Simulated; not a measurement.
# Te2Zr6C, PBE: a self-consistent calculation at fixed positions

Program: an electronic-structure code (development build), plane waves with its own PAW datasets. The cell is a known structure type with other elements put in, at an estimated volume. It was generated, and needn't be a real material.

## Input

Lengths are in Å, energies in eV and positions fractional. Keys for the starting density, mixing and convergence are left out.

```yaml
crystal:
  lattice:
    - [7.762553, 0.0, 0.0]
    - [-3.881276, 6.722572, 0.0]
    - [0.0, 0.0, 3.631371]
  atoms:
    - { symbol: Te, position: [0.3333, 0.6667, 0.5] }
    - { symbol: Te, position: [0.6667, 0.3333, 0.5] }
    - { symbol: Zr, position: [0.5961, 0.0, 0.0] }
    - { symbol: Zr, position: [0.4039, 0.4039, 0.0] }
    - { symbol: Zr, position: [0.0, 0.5961, 0.0] }
    - { symbol: Zr, position: [0.2428, 0.0, 0.5] }
    - { symbol: Zr, position: [0.7572, 0.7572, 0.5] }
    - { symbol: Zr, position: [0.0, 0.2428, 0.5] }
    - { symbol: C, position: [0.0, 0.0, 0.0] }
kpoints:
  mp_grid: { grid: [3, 3, 5], shift: [0.0, 0.0, 0.0] }
magnetization:
  spin_polarized: false
scf:
  occupations: { method: fermi_dirac }
  lower_state_search: "off"
hamiltonian:
  pseudopotentials: { kind: paw }
  xc: pbe
basis:
  ecutwfc: 420
```

## Result

- Free energy: -39317.5432 eV per cell, -4368.6159 eV per atom (its zero depends on the PAW datasets)
- Energy extrapolated to zero smearing: -39317.3690 eV per cell
- Valence electrons: 108
- k-points at the start of the run: 12
- Spin: not polarised

Electrons near each atom are the smooth valence density's integral over a sphere (radii in Å: Te 1.40, Zr 1.40, C 1.06). The spheres may overlap, only waves up to 11 Å⁻¹ are summed, and the values aren't ionic charges.

| Atom | Electrons |
|---|---|
| Te 1 | 14.35 |
| Te 2 | 14.35 |
| Zr 3 | 10.04 |
| Zr 4 | 10.04 |
| Zr 5 | 10.04 |
| Zr 6 | 10.00 |
| Zr 7 | 10.00 |
| Zr 8 | 10.00 |
| C 9 | 3.40 |

Long-wave Fourier components of the smooth valence density, as its integral over the cell times exp(-iG·r), in electrons:

| h k l | d, Å | Re | Im |
|---|---|---|---|
| 0 1 0 | 6.723 | -5.89 | 0.00 |
| 1 0 0 | 6.723 | -5.89 | 0.00 |
| 1 -1 0 | 6.723 | -5.91 | 0.00 |
| 1 1 0 | 3.881 | 8.71 | 1.21 |
| 1 -2 0 | 3.881 | 8.71 | 1.21 |
| 2 -1 0 | 3.881 | 8.71 | -1.21 |
| 0 0 1 | 3.631 | -18.8 | 0.00 |
| 0 2 0 | 3.361 | -2.86 | 0.00 |
| 2 0 0 | 3.361 | -2.86 | 0.00 |
| 2 -2 0 | 3.361 | -2.83 | 0.00 |
| 0 1 1 | 3.195 | 1.34 | 0.00 |
| 0 1 -1 | 3.195 | 1.34 | 0.00 |
| 1 0 1 | 3.195 | 1.34 | 0.00 |
| 1 0 -1 | 3.195 | 1.34 | 0.00 |

This state isn't known to be the ground state.
